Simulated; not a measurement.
# Bi3Tl2, a composed functional: a self-consistent calculation at fixed positions

Program: an electronic-structure code (development build), plane waves with its own PAW datasets. The cell is a known structure type with other elements put in, at an estimated volume. It was generated, and needn't be a real material.

## Input

Lengths are in Å, energies in eV and positions fractional. Keys for the starting density, mixing and convergence are left out.

```yaml
crystal:
  lattice:
    - [-2.345362, 3.888494, 4.858549]
    - [4.690724, 0.0, 0.0]
    - [2.345362, 3.888494, -4.858549]
  atoms:
    - { symbol: Bi, position: [0.0, 0.0, 0.0] }
    - { symbol: Bi, position: [0.7032, 0.5, 0.7032] }
    - { symbol: Bi, position: [0.2968, 0.5, 0.2968] }
    - { symbol: Tl, position: [0.7245, 0.2245, 0.2755] }
    - { symbol: Tl, position: [0.2755, 0.7755, 0.7245] }
kpoints:
  mp_grid: { grid: [3, 4, 3], shift: [0.0, 0.5, 0.0] }
magnetization:
  spin_polarized: false
scf:
  occupations: { method: fermi_dirac }
  lower_state_search: "off"
hamiltonian:
  pseudopotentials: { kind: paw }
  xc: { exchange: { rpw86: 0.73, pbe: 0.27 }, correlation: pbe }
basis:
  ecutwfc: 420
```

## Result

- Free energy: -60385.8020 eV per cell, -12077.1604 eV per atom (its zero depends on the PAW datasets)
- Energy extrapolated to zero smearing: -60385.7633 eV per cell
- Valence electrons: 71
- k-points at the start of the run: 12
- Spin: not polarised

Electrons near each atom are the smooth valence density's integral over a sphere (radii in Å: Bi 1.40, Tl 1.40). The spheres may overlap, only waves up to 11 Å⁻¹ are summed, and the values aren't ionic charges.

| Atom | Electrons |
|---|---|
| Bi 1 | 12.75 |
| Bi 2 | 12.78 |
| Bi 3 | 12.78 |
| Tl 4 | 11.20 |
| Tl 5 | 11.20 |

Long-wave Fourier components of the smooth valence density, as its integral over the cell times exp(-iG·r), in electrons:

| h k l | d, Å | Re | Im |
|---|---|---|---|
| 0 0 1 | 6.072 | 1.79 | 0.00 |
| 1 0 0 | 6.072 | 1.79 | 0.00 |
| 1 0 -1 | 4.859 | 15.3 | 0.00 |
| 0 1 0 | 4.224 | -7.59 | 0.00 |
| 1 -1 -1 | 4.224 | -7.59 | 0.00 |
| 0 1 1 | 4.017 | -1.67 | 0.00 |
| 1 -1 0 | 4.017 | -1.67 | 0.00 |
| 1 0 1 | 3.889 | 10.7 | 0.00 |
| 0 1 -1 | 3.096 | 26.4 | 0.00 |
| 1 1 0 | 3.096 | 26.4 | 0.00 |
| 1 -1 -2 | 3.096 | 26.4 | 0.00 |
| 2 -1 -1 | 3.096 | 26.4 | 0.00 |
| 0 0 2 | 3.036 | -18.5 | 0.00 |
| 2 0 0 | 3.036 | -18.5 | 0.00 |

This state isn't known to be the ground state.
